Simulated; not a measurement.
# Ta2Se4Sn2, a composed functional: a self-consistent calculation at fixed positions

Program: an electronic-structure code (development build), plane waves with its own PAW datasets. The cell is a known structure type with other elements put in, at an estimated volume. It was generated, and needn't be a real material.

## Input

Lengths are in Å, energies in eV and positions fractional. Keys for the starting density, mixing and convergence are left out.

```yaml
crystal:
  lattice:
    - [1.735438, 3.005862, 0.0]
    - [-1.735438, 3.005862, 0.0]
    - [0.0, 0.0, 18.305648]
  atoms:
    - { symbol: Ta, position: [0.3333, 0.3334, 0.25] }
    - { symbol: Ta, position: [0.6666, 0.6667, 0.75] }
    - { symbol: Se, position: [0.0, 0.0, 0.1606] }
    - { symbol: Se, position: [0.0, 0.0, 0.6606] }
    - { symbol: Se, position: [0.0, 0.0, 0.3394] }
    - { symbol: Se, position: [0.0, 0.0, 0.8394] }
    - { symbol: Sn, position: [0.0, 0.0, 0.0] }
    - { symbol: Sn, position: [0.0, 0.0, 0.5] }
kpoints:
  mp_grid: { grid: [6, 6, 1], shift: [0.0, 0.0, 0.5] }
magnetization:
  spin_polarized: false
scf:
  occupations: { method: fermi_dirac }
  lower_state_search: "off"
hamiltonian:
  pseudopotentials: { kind: paw }
  xc: { exchange: r2scan, correlation: pbesol }
basis:
  ecutwfc: 500
```

## Result

- Free energy: -53950.5000 eV per cell, -6743.8125 eV per atom (its zero depends on the PAW datasets)
- Energy extrapolated to zero smearing: -53950.4350 eV per cell
- Valence electrons: 118
- k-points at the start of the run: 13
- Spin: not polarised

Electrons near each atom are the smooth valence density's integral over a sphere (radii in Å: Ta 1.40, Se 1.40, Sn 1.40). The spheres may overlap, only waves up to 11 Å⁻¹ are summed, and the values aren't ionic charges.

| Atom | Electrons |
|---|---|
| Ta 1 | 11.27 |
| Ta 2 | 11.27 |
| Se 3 | 15.26 |
| Se 4 | 15.26 |
| Se 5 | 15.26 |
| Se 6 | 15.26 |
| Sn 7 | 12.00 |
| Sn 8 | 12.00 |

Long-wave Fourier components of the smooth valence density, as the integral over the cell of the density times exp(-iG·r), in electrons:

| h k l | d, Å | Re | Im |
|---|---|---|---|
| 0 0 2 | 9.153 | -24.3 | 0.00 |
| 0 0 4 | 4.576 | 6.73 | 0.00 |
| 0 0 6 | 3.051 | 46.4 | 0.00 |
| 0 1 0 | 3.006 | 53.3 | 0.00 |
| 1 0 0 | 3.006 | 53.3 | 0.00 |
| 1 1 0 | 3.006 | 53.3 | 0.00 |
| 0 1 1 | 2.966 | -11.2 | 0.00 |
| 0 1 -1 | 2.966 | 11.2 | 0.00 |
| 1 0 1 | 2.966 | -11.2 | 0.00 |
| 1 0 -1 | 2.966 | 11.2 | 0.00 |
| 1 1 1 | 2.966 | 11.2 | 0.00 |
| 1 1 -1 | 2.966 | -11.2 | 0.00 |
| 0 1 2 | 2.856 | 3.35 | 0.00 |
| 0 1 -2 | 2.856 | 3.35 | 0.00 |

This state isn't known to be the ground state.
